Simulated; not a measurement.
# Ni3Hg4, PBE: a self-consistent calculation at fixed positions

Program: an electronic-structure code (development build), plane waves with its own PAW datasets. The cell is a crystal's, with a point defect. It was generated, and needn't be a real material.

## Input

Lengths are in Å, energies in eV and positions fractional. Keys for the starting density, mixing and convergence are left out.

```yaml
crystal:
  lattice:
    - [2.861902, 0.125968, -3.194001]
    - [0.172131, 6.124202, -0.075865]
    - [3.040935, 0.046163, 3.364196]
  atoms:
    - { symbol: Ni, position: [0.01709, 0.240821, 0.524738] }
    - { symbol: Ni, position: [0.023031, 0.738442, 0.523342] }
    - { symbol: Ni, position: [0.472076, 0.251982, 0.977885] }
    - { symbol: Hg, position: [0.020501, 0.030828, 0.998062] }
    - { symbol: Hg, position: [0.974983, 0.505613, 0.02518] }
    - { symbol: Hg, position: [0.502096, 0.001006, 0.493301] }
    - { symbol: Hg, position: [0.463271, 0.484846, 0.510069] }
kpoints:
  mp_grid: { grid: [4, 3, 4], shift: [0.5, 0.5, 0.5] }
magnetization:
  spin_polarized: false
scf:
  occupations: { method: gaussian, width: 0.1365 }
  lower_state_search: "off"
hamiltonian:
  pseudopotentials: { kind: paw }
  xc: pbe
basis:
  ecutwfc: 420
```

## Result

- Free energy: -72770.4494 eV per cell, -10395.7785 eV per atom (its zero depends on the PAW datasets)
- Energy extrapolated to zero smearing: -72770.4219 eV per cell
- Valence electrons: 134
- k-points at the start of the run: 24
- Spin: not polarised

Electrons near each atom are the smooth valence density's integral over a sphere (radii in Å: Ni 1.38, Hg 1.40). The spheres may overlap, only waves up to 11 Å⁻¹ are summed, and the values aren't ionic charges.

| Atom | Electrons |
|---|---|
| Ni 1 | 17.79 |
| Ni 2 | 17.60 |
| Ni 3 | 17.75 |
| Hg 4 | 18.81 |
| Hg 5 | 18.71 |
| Hg 6 | 18.76 |
| Hg 7 | 18.83 |

Long-wave Fourier components of the smooth valence density, as its integral over the cell times exp(-iG·r), in electrons:

| h k l | d, Å | Re | Im |
|---|---|---|---|
| 0 1 0 | 6.115 | -0.69 | -21.2 |
| 0 0 1 | 4.509 | -15.7 | 4.95 |
| 1 0 0 | 4.259 | 15.6 | -9.56 |
| 0 1 1 | 3.675 | 2.27 | -14.6 |
| 1 1 0 | 3.597 | -3.46 | 13.1 |
| 0 1 -1 | 3.585 | -2.51 | -16.2 |
| 1 -1 0 | 3.401 | 2.06 | -13.7 |
| 1 0 -1 | 3.274 | 9.48 | 4.19 |
| 0 2 0 | 3.058 | 8.42 | -6.71 |
| 1 0 1 | 2.944 | 10.0 | 4.18 |
| 1 1 -1 | 2.920 | -0.06 | 0.64 |
| 1 -1 -1 | 2.855 | 2.40 | -19.7 |
| 1 1 1 | 2.715 | -4.18 | 6.61 |
| 1 -1 1 | 2.594 | 4.57 | -12.0 |

This state isn't known to be the ground state.
